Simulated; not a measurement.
# Co3Ta, r2SCAN with spin-orbit coupling: a self-consistent calculation at fixed positions

Program: an electronic-structure code (development build), plane waves with its own PAW datasets. The cell is a known structure type with other elements put in, then strained and with its atoms displaced. It was generated, and needn't be a real material.

## Input

Lengths are in Å, energies in eV and positions fractional. Keys for the starting density, mixing and convergence are left out.

```yaml
crystal:
  lattice:
    - [3.739616, 0.018308, -0.014386]
    - [0.018308, 3.74295, 0.007522]
    - [-0.014386, 0.007522, 3.855465]
  atoms:
    - { symbol: Co, position: [0.973692, 0.447535, 0.49515], spin: 3, spin_axis: [-0.19396, -0.54668, -0.81457] }
    - { symbol: Co, position: [0.541344, 0.974465, 0.500863], spin: 3, spin_axis: [-0.19396, -0.54668, -0.81457] }
    - { symbol: Co, position: [0.412498, 0.558936, 0.055012], spin: 3, spin_axis: [-0.19396, -0.54668, -0.81457] }
    - { symbol: Ta, position: [0.017802, 0.007184, 0.000791] }
kpoints:
  mp_grid: { grid: [5, 5, 5], shift: [0.0, 0.0, 0.5] }
magnetization:
  noncollinear: true
  spin_orbit: true
scf:
  occupations: { method: fermi_dirac }
hamiltonian:
  pseudopotentials: { kind: paw_fr }
  xc: r2scan
basis:
  ecutwfc: 500
```

## Result

- Free energy: -25309.8538 eV per cell, -6327.4635 eV per atom (its zero depends on the PAW datasets)
- Energy extrapolated to zero smearing: -25309.8055 eV per cell
- Valence electrons: 64
- k-points at the start of the run: 125
- Spin: spinor wavefunctions
- Total spin moment of the cell: about (-0.4, -1.0, -1.6) μB

Electrons near each atom are the smooth valence density's integral over a sphere (radii in Å: Co 1.39, Ta 1.40). The spheres may overlap, only waves up to 11 Å⁻¹ are summed, and the values aren't ionic charges. The spin moments are the program's own, under a smooth weight round each atom that overlaps its neighbours', so an atom can show some of a neighbour's spin and they needn't add up to the total.

| Atom | Electrons | Spin moment (x, y, z), μB |
|---|---|---|
| Co 1 | 16.87 | -0.23, -0.64, -0.95 |
| Co 2 | 16.84 | -0.24, -0.68, -1.01 |
| Co 3 | 17.13 | -0.01, -0.03, -0.04 |
| Ta 4 | 11.42 | 0.06, 0.16, 0.24 |

Long-wave Fourier components of the smooth valence density, as its integral over the cell times exp(-iG·r), in electrons:

| h k l | d, Å | Re | Im |
|---|---|---|---|
| 0 0 1 | 3.855 | -6.44 | -5.17 |
| 0 1 0 | 3.743 | -4.26 | 2.40 |
| 1 0 0 | 3.739 | -3.46 | -2.37 |
| 1 0 -1 | 2.695 | -2.00 | -14.6 |
| 0 1 1 | 2.691 | -3.88 | 9.93 |
| 0 1 -1 | 2.680 | -6.58 | 1.68 |
| 1 0 1 | 2.674 | -6.18 | -8.57 |
| 1 1 0 | 2.658 | -4.94 | -3.19 |
| 1 -1 0 | 2.632 | -9.66 | 15.8 |
| 1 1 -1 | 2.191 | 32.4 | 8.17 |
| 1 1 1 | 2.186 | 33.2 | 1.72 |
| 1 -1 -1 | 2.182 | 26.4 | 3.39 |
| 1 -1 1 | 2.166 | 31.8 | -0.28 |
| 0 0 2 | 1.928 | 28.7 | -5.48 |

This state isn't known to be the ground state.
